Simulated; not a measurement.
# CeRbSe2, a composed functional: a self-consistent calculation at fixed positions

Program: an electronic-structure code (development build), plane waves with its own PAW datasets. The cell is a known structure type with other elements put in, at an estimated volume. It was generated, and needn't be a real material.

## Input

Lengths are in Å, energies in eV and positions fractional. Keys for the starting density, mixing and convergence are left out.

```yaml
crystal:
  lattice:
    - [4.43741, 0.0, 0.0]
    - [-2.218705, 3.842912, 0.0]
    - [-2.218705, 1.280971, 8.056105]
  atoms:
    - { symbol: Ce, position: [0.0, 0.0, 0.0] }
    - { symbol: Rb, position: [0.5, 0.5, 0.5] }
    - { symbol: Se, position: [0.26396, 0.73604, 0.79188] }
    - { symbol: Se, position: [0.73604, 0.26396, 0.20812] }
kpoints:
  mp_grid: { grid: [5, 5, 3], shift: [0.0, 0.0, 0.5] }
magnetization:
  spin_polarized: false
scf:
  occupations: { method: fermi_dirac }
  lower_state_search: "off"
hamiltonian:
  pseudopotentials: { kind: paw }
  xc:
    exchange: { pbe: { weight: 1.0, kappa: 0.785, mu: 0.1401 } }
    correlation: pbe
basis:
  ecutwfc: 420
```

## Result

- Free energy: -20571.8408 eV per cell, -5142.9602 eV per atom (its zero depends on the PAW datasets)
- Energy extrapolated to zero smearing: -20571.6746 eV per cell
- Valence electrons: 53
- k-points at the start of the run: 24
- Spin: not polarised

Electrons near each atom are the smooth valence density's integral over a sphere (radii in Å: Ce 1.40, Rb 1.40, Se 1.40). The spheres may overlap, only waves up to 11 Å⁻¹ are summed, and the values aren't ionic charges.

| Atom | Electrons |
|---|---|
| Ce 1 | 9.24 |
| Rb 2 | 7.46 |
| Se 3 | 15.05 |
| Se 4 | 15.05 |

Long-wave Fourier components of the smooth valence density, as its integral over the cell times exp(-iG·r), in electrons:

| h k l | d, Å | Re | Im |
|---|---|---|---|
| 0 0 1 | 8.056 | 10.3 | 0.00 |
| 0 0 2 | 4.028 | -9.91 | 0.00 |
| 0 1 0 | 3.795 | -1.30 | 0.00 |
| 1 0 0 | 3.795 | -1.30 | 0.00 |
| 1 -1 -1 | 3.795 | -1.30 | 0.00 |
| 0 1 1 | 3.662 | -12.9 | 0.00 |
| 1 0 -1 | 3.662 | -12.9 | 0.00 |
| 1 -1 0 | 3.662 | -12.9 | 0.00 |
| 0 1 -1 | 3.243 | 31.3 | 0.00 |
| 1 0 1 | 3.243 | 31.3 | 0.00 |
| 1 -1 -2 | 3.243 | 31.3 | 0.00 |
| 0 1 2 | 3.008 | -8.87 | 0.00 |
| 1 0 -2 | 3.008 | -8.87 | 0.00 |
| 1 -1 1 | 3.008 | -8.87 | 0.00 |

This state isn't known to be the ground state.
